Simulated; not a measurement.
# N8, PBE: a self-consistent calculation at fixed positions

Program: an electronic-structure code (development build), plane waves with its own PAW datasets. The cell is strained, with displaced atoms. It was generated, and needn't be a real material.

## Input

Lengths are in Å, energies in eV and positions fractional. Keys for the starting density, mixing and convergence are left out.

```yaml
crystal:
  lattice:
    - [5.57701634, 0.00069222, -0.00100983]
    - [0.00069222, 5.57445715, 0.00095875]
    - [-0.00100983, 0.00095875, 5.57516371]
  atoms:
    - { symbol: "N", position: [0.05483494, 0.05815695, 0.04026874] }
    - { symbol: "N", position: [0.43668591, 0.95661658, 0.54660928] }
    - { symbol: "N", position: [0.56655854, 0.43204252, 0.94160154] }
    - { symbol: "N", position: [0.94959211, 0.55014445, 0.45457642] }
    - { symbol: "N", position: [0.95147922, 0.94933374, 0.95400135] }
    - { symbol: "N", position: [0.54342772, 0.04884443, 0.44593379] }
    - { symbol: "N", position: [0.44176172, 0.54841119, 0.050156] }
    - { symbol: "N", position: [0.05628964, 0.44017944, 0.54743789] }
kpoints:
  mp_grid: { grid: [3, 3, 3], shift: [0.0, 0.0, 0.0] }
magnetization:
  spin_polarized: false
scf:
  occupations: { method: fermi_dirac }
  lower_state_search: "off"
hamiltonian:
  pseudopotentials: { kind: paw }
  xc: pbe
basis:
  ecutwfc: 420
```

## Result

- Free energy: -3067.4470 eV per cell, -383.4309 eV per atom (its zero depends on the PAW datasets)
- Energy extrapolated to zero smearing: -3067.4470 eV per cell
- Valence electrons: 40
- k-points at the start of the run: 14
- Spin: not polarised

Electrons near each atom are the smooth valence density's integral over a sphere (radii in Å: N 1.02). The spheres may overlap, only waves up to 11 Å⁻¹ are summed, and the values aren't ionic charges.

| Atom | Electrons |
|---|---|
| N 1 | 6.09 |
| N 2 | 6.08 |
| N 3 | 5.42 |
| N 4 | 5.94 |
| N 5 | 6.09 |
| N 6 | 6.08 |
| N 7 | 5.42 |
| N 8 | 5.94 |

Long-wave Fourier components of the smooth valence density, as its integral over the cell times exp(-iG·r), in electrons:

| h k l | d, Å | Re | Im |
|---|---|---|---|
| 1 0 0 | 5.577 | 0.26 | -0.62 |
| 0 0 1 | 5.575 | -0.04 | 0.22 |
| 0 1 0 | 5.574 | 0.29 | -1.09 |
| 1 0 -1 | 3.944 | 0.44 | 0.33 |
| 1 1 0 | 3.943 | -0.29 | -0.36 |
| 0 1 1 | 3.943 | 0.47 | -0.40 |
| 1 0 1 | 3.942 | 0.23 | 0.81 |
| 1 -1 0 | 3.942 | -0.39 | -0.78 |
| 0 1 -1 | 3.941 | -0.08 | -0.12 |
| 1 -1 -1 | 3.220 | 22.4 | -0.34 |
| 1 1 -1 | 3.219 | 23.2 | -0.13 |
| 1 1 1 | 3.219 | 23.6 | 0.79 |
| 1 -1 1 | 3.218 | 23.2 | 0.25 |
| 2 0 0 | 2.788 | 18.5 | 0.00 |

This state isn't known to be the ground state.
